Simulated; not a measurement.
# Rh2Nb6, PBEsol: a self-consistent calculation at fixed positions

Program: an electronic-structure code (development build), plane waves with its own PAW datasets. The cell is a known structure type with other elements put in, at an estimated volume. It was generated, and needn't be a real material.

## Input

Lengths are in Å, energies in eV and positions fractional. Keys for the starting density, mixing and convergence are left out.

```yaml
crystal:
  lattice:
    - [5.091439, 0.0, 0.0]
    - [0.0, 5.091439, 0.0]
    - [0.0, 0.0, 5.091439]
  atoms:
    - { symbol: Rh, position: [0.0, 0.0, 0.0] }
    - { symbol: Rh, position: [0.5, 0.5, 0.5] }
    - { symbol: Nb, position: [0.25, 0.0, 0.5] }
    - { symbol: Nb, position: [0.5, 0.75, 0.0] }
    - { symbol: Nb, position: [0.75, 0.0, 0.5] }
    - { symbol: Nb, position: [0.5, 0.25, 0.0] }
    - { symbol: Nb, position: [0.0, 0.5, 0.75] }
    - { symbol: Nb, position: [0.0, 0.5, 0.25] }
kpoints:
  mp_grid: { grid: [4, 4, 4], shift: [0.0, 0.0, 0.0] }
magnetization:
  spin_polarized: false
scf:
  occupations: { method: fermi_dirac }
  lower_state_search: "off"
hamiltonian:
  pseudopotentials: { kind: paw }
  xc: pbesol
basis:
  ecutwfc: 420
```

## Result

- Free energy: -39652.6722 eV per cell, -4956.5840 eV per atom (its zero depends on the PAW datasets)
- Energy extrapolated to zero smearing: -39652.5595 eV per cell
- Valence electrons: 112
- k-points at the start of the run: 10
- Spin: not polarised

Electrons near each atom are the smooth valence density's integral over a sphere (radii in Å: Rh 1.40, Nb 1.40). The spheres may overlap, only waves up to 11 Å⁻¹ are summed, and the values aren't ionic charges.

| Atom | Electrons |
|---|---|
| Rh 1 | 16.47 |
| Rh 2 | 16.47 |
| Nb 3 | 11.59 |
| Nb 4 | 11.59 |
| Nb 5 | 11.59 |
| Nb 6 | 11.59 |
| Nb 7 | 11.59 |
| Nb 8 | 11.59 |

Long-wave Fourier components of the smooth valence density, as its integral over the cell times exp(-iG·r), in electrons:

| h k l | d, Å | Re | Im |
|---|---|---|---|
| 0 1 1 | 3.600 | 8.13 | 0.00 |
| 0 1 -1 | 3.600 | 8.13 | 0.00 |
| 1 0 1 | 3.600 | 8.13 | 0.00 |
| 1 0 -1 | 3.600 | 8.13 | 0.00 |
| 1 1 0 | 3.600 | 8.13 | 0.00 |
| 1 -1 0 | 3.600 | 8.13 | 0.00 |
| 0 0 2 | 2.546 | 29.4 | 0.00 |
| 0 2 0 | 2.546 | 29.4 | 0.00 |
| 2 0 0 | 2.546 | 29.4 | 0.00 |
| 0 1 2 | 2.277 | 18.5 | 0.00 |
| 0 1 -2 | 2.277 | 18.5 | 0.00 |
| 0 2 1 | 2.277 | -18.5 | 0.00 |
| 0 2 -1 | 2.277 | -18.5 | 0.00 |
| 1 0 2 | 2.277 | -18.5 | 0.00 |

This state isn't known to be the ground state.
